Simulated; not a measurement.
# F6SiK2LiP2Ni2, a composed functional: a self-consistent calculation at fixed positions

Program: an electronic-structure code (development build), plane waves with its own PAW datasets. The cell is a stack of two films. It was generated, and needn't be a real material.

## Input

Lengths are in Å, energies in eV and positions fractional. Keys for the starting density, mixing and convergence are left out.

```yaml
crystal:
  lattice:
    - [5.573548, 0.019138, 0.124656]
    - [2.104814, -4.273842, 0.041014]
    - [0.205559, 0.013718, 9.230316]
  atoms:
    - { symbol: F, position: [0.98165, 0.66083, 0.439988] }
    - { symbol: F, position: [0.581886, 0.058365, 0.449481] }
    - { symbol: F, position: [0.441269, 0.928348, 0.177578] }
    - { symbol: F, position: [0.863118, 0.503581, 0.184437] }
    - { symbol: F, position: [0.848276, 0.935812, 0.181917] }
    - { symbol: F, position: [0.580329, 0.654418, 0.441407] }
    - { symbol: Si, position: [0.716341, 0.778318, 0.312988] }
    - { symbol: K, position: [0.04013, 0.115745, 0.465768] }
    - { symbol: K, position: [0.37919, 0.456034, 0.160845] }
    - { symbol: Li, position: [0.412876, 0.103776, 0.83823] }
    - { symbol: P, position: [0.764498, 0.414225, 0.951474] }
    - { symbol: P, position: [0.072612, 0.770038, 0.717717] }
    - { symbol: Ni, position: [0.842987, 0.400844, 0.755229] }
    - { symbol: Ni, position: [0.971418, 0.81469, 0.912167] }
kpoints:
  mp_grid: { grid: [4, 4, 2], shift: [0.0, 0.0, 0.5] }
magnetization:
  spin_polarized: false
scf:
  occupations: { method: fermi_dirac }
  lower_state_search: "off"
hamiltonian:
  pseudopotentials: { kind: paw }
  xc: { exchange: { b88: 0.16, pbe: 0.84 }, correlation: pbe }
basis:
  ecutwfc: 420
```

## Result

- Free energy: -21966.6611 eV per cell, -1569.0472 eV per atom (its zero depends on the PAW datasets)
- Energy extrapolated to zero smearing: -21966.5908 eV per cell
- Valence electrons: 113
- k-points at the start of the run: 16
- Spin: not polarised

Electrons near each atom are the smooth valence density's integral over a sphere (radii in Å: F 0.96, Si 1.40, K 1.40, Li 1.40, P 1.39, Ni 1.38). The spheres may overlap, only waves up to 11 Å⁻¹ are summed, and the values aren't ionic charges.

| Atom | Electrons |
|---|---|
| F 1 | 6.78 |
| F 2 | 6.79 |
| F 3 | 6.75 |
| F 4 | 6.82 |
| F 5 | 6.80 |
| F 6 | 6.85 |
| Si 7 | 7.15 |
| K 8 | 7.96 |
| K 9 | 7.96 |
| Li 10 | 2.32 |
| P 11 | 5.09 |
| P 12 | 5.03 |
| Ni 13 | 17.84 |
| Ni 14 | 17.86 |

Long-wave Fourier components of the smooth valence density, as its integral over the cell times exp(-iG·r), in electrons:

| h k l | d, Å | Re | Im |
|---|---|---|---|
| 0 0 1 | 9.223 | 4.51 | -3.02 |
| 1 0 0 | 5.005 | 24.4 | 27.5 |
| 0 0 2 | 4.612 | -6.16 | 14.0 |
| 1 0 1 | 4.478 | 2.28 | 21.2 |
| 1 0 -1 | 4.325 | 14.9 | -20.0 |
| 1 1 0 | 4.322 | -4.20 | 0.21 |
| 0 1 0 | 4.281 | -3.93 | 14.6 |
| 1 1 1 | 3.964 | 12.8 | 21.9 |
| 0 1 -1 | 3.887 | -8.51 | 14.4 |
| 0 1 1 | 3.879 | 5.65 | -1.89 |
| 1 1 -1 | 3.865 | -1.89 | 3.18 |
| 1 0 2 | 3.464 | -7.48 | 5.46 |
| 1 0 -2 | 3.324 | 5.54 | -21.3 |
| 1 1 2 | 3.206 | -4.99 | 15.4 |

This state isn't known to be the ground state.
